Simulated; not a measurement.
# RhY, a composed functional: a self-consistent calculation at fixed positions

Program: an electronic-structure code (development build), plane waves with its own PAW datasets. The cell is a crystal's, with a point defect. It was generated, and needn't be a real material.

## Input

Lengths are in Å, energies in eV and positions fractional. Keys for the starting density, mixing and convergence are left out.

```yaml
crystal:
  lattice:
    - [3.398876, 0.051472, -0.036605]
    - [0.051472, 3.444632, -0.02408]
    - [-0.036605, -0.02408, 3.631927]
  atoms:
    - { symbol: Rh, position: [0.978442, 0.022624, 0.043824] }
    - { symbol: "Y", position: [0.523428, 0.500531, 0.442316] }
kpoints:
  mp_grid: { grid: [5, 5, 5], shift: [0.0, 0.5, 0.5] }
magnetization:
  spin_polarized: false
scf:
  occupations: { method: fermi_dirac, width: 0.0411 }
  lower_state_search: "off"
hamiltonian:
  pseudopotentials: { kind: paw }
  xc: { exchange: pbe, correlation: pbe }
basis:
  ecutwfc: 420
```

## Result

- Free energy: -10252.8867 eV per cell, -5126.4433 eV per atom (its zero depends on the PAW datasets)
- Energy extrapolated to zero smearing: -10252.8810 eV per cell
- Valence electrons: 28
- k-points at the start of the run: 63
- Spin: not polarised

Electrons near each atom are the smooth valence density's integral over a sphere (radii in Å: Rh 1.40, Y 1.40). The spheres may overlap, only waves up to 11 Å⁻¹ are summed, and the values aren't ionic charges.

| Atom | Electrons |
|---|---|
| Rh 1 | 16.22 |
| Y 2 | 9.01 |

Long-wave Fourier components of the smooth valence density, as its integral over the cell times exp(-iG·r), in electrons:

| h k l | d, Å | Re | Im |
|---|---|---|---|
| 0 0 1 | 3.631 | 5.90 | -5.69 |
| 0 1 0 | 3.443 | 5.77 | -1.69 |
| 1 0 0 | 3.397 | 5.78 | 2.50 |
| 0 1 -1 | 2.515 | 12.9 | -0.28 |
| 1 0 -1 | 2.507 | 11.8 | 1.58 |
| 0 1 1 | 2.482 | 11.9 | -2.20 |
| 1 0 1 | 2.456 | 12.6 | -0.38 |
| 1 1 0 | 2.455 | 12.8 | -0.67 |
| 1 -1 0 | 2.383 | 12.0 | 1.79 |
| 1 1 -1 | 2.057 | 4.00 | 3.32 |
| 1 1 1 | 2.011 | 3.57 | -2.46 |
| 1 -1 -1 | 1.997 | 3.09 | 4.84 |
| 1 -1 1 | 1.987 | 3.79 | -0.59 |
| 0 0 2 | 1.815 | 6.49 | -1.45 |

This state isn't known to be the ground state.
